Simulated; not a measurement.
# PaO, a composed functional: a self-consistent calculation at fixed positions

Program: an electronic-structure code (development build), plane waves with its own PAW datasets. The cell is a crystal's, with a point defect. It was generated, and needn't be a real material.

## Input

Lengths are in Å, energies in eV and positions fractional. Keys for the starting density, mixing and convergence are left out.

```yaml
crystal:
  lattice:
    - [-0.020225, 2.455894, 2.481449]
    - [2.502433, -0.024428, 2.485652]
    - [2.50248, 2.460144, -0.024475]
  atoms:
    - { symbol: Pa, position: [0.509396, 0.422762, 0.589127] }
    - { symbol: O, position: [0.003399, 0.031638, 0.021274] }
kpoints:
  mp_grid: { grid: [6, 6, 6], shift: [0.0, 0.0, 0.5] }
magnetization:
  spin_polarized: false
scf:
  occupations: { method: fermi_dirac }
  lower_state_search: "off"
hamiltonian:
  pseudopotentials: { kind: paw }
  xc:
    exchange: { pbe: { weight: 1.0, kappa: 0.507, mu: 0.206 } }
    correlation: lyp
basis:
  ecutwfc: 420
```

## Result

- Free energy: -14150.9797 eV per cell, -7075.4898 eV per atom (its zero depends on the PAW datasets)
- Energy extrapolated to zero smearing: -14150.9188 eV per cell
- Valence electrons: 19
- k-points at the start of the run: 108
- Spin: not polarised

Electrons near each atom are the smooth valence density's integral over a sphere (radii in Å: Pa 1.40, O 0.95). The spheres may overlap, only waves up to 11 Å⁻¹ are summed, and the values aren't ionic charges.

| Atom | Electrons |
|---|---|
| Pa 1 | 9.96 |
| O 2 | 5.76 |

Long-wave Fourier components of the smooth valence density, as the integral over the cell of the density times exp(-iG·r), in electrons:

| h k l | d, Å | Re | Im |
|---|---|---|---|
| 0 1 0 | 2.889 | 0.29 | -2.93 |
| 0 0 1 | 2.889 | 0.52 | 1.78 |
| 1 0 0 | 2.882 | -0.09 | 0.17 |
| 1 1 1 | 2.852 | -0.26 | -0.91 |
| 0 1 1 | 2.512 | 6.93 | -1.50 |
| 1 1 0 | 2.496 | 6.68 | 0.50 |
| 1 0 1 | 2.470 | 6.31 | -2.41 |
| 1 0 -1 | 1.778 | 3.45 | 0.75 |
| 1 -1 0 | 1.769 | 3.37 | -0.02 |
| 0 1 -1 | 1.766 | 3.06 | 0.62 |
| 1 2 1 | 1.763 | 3.07 | -1.05 |
| 1 1 2 | 1.754 | 2.96 | -1.77 |
| 2 1 1 | 1.746 | 3.20 | -1.09 |
| 1 -1 -1 | 1.517 | 1.50 | 0.56 |

This state isn't known to be the ground state.
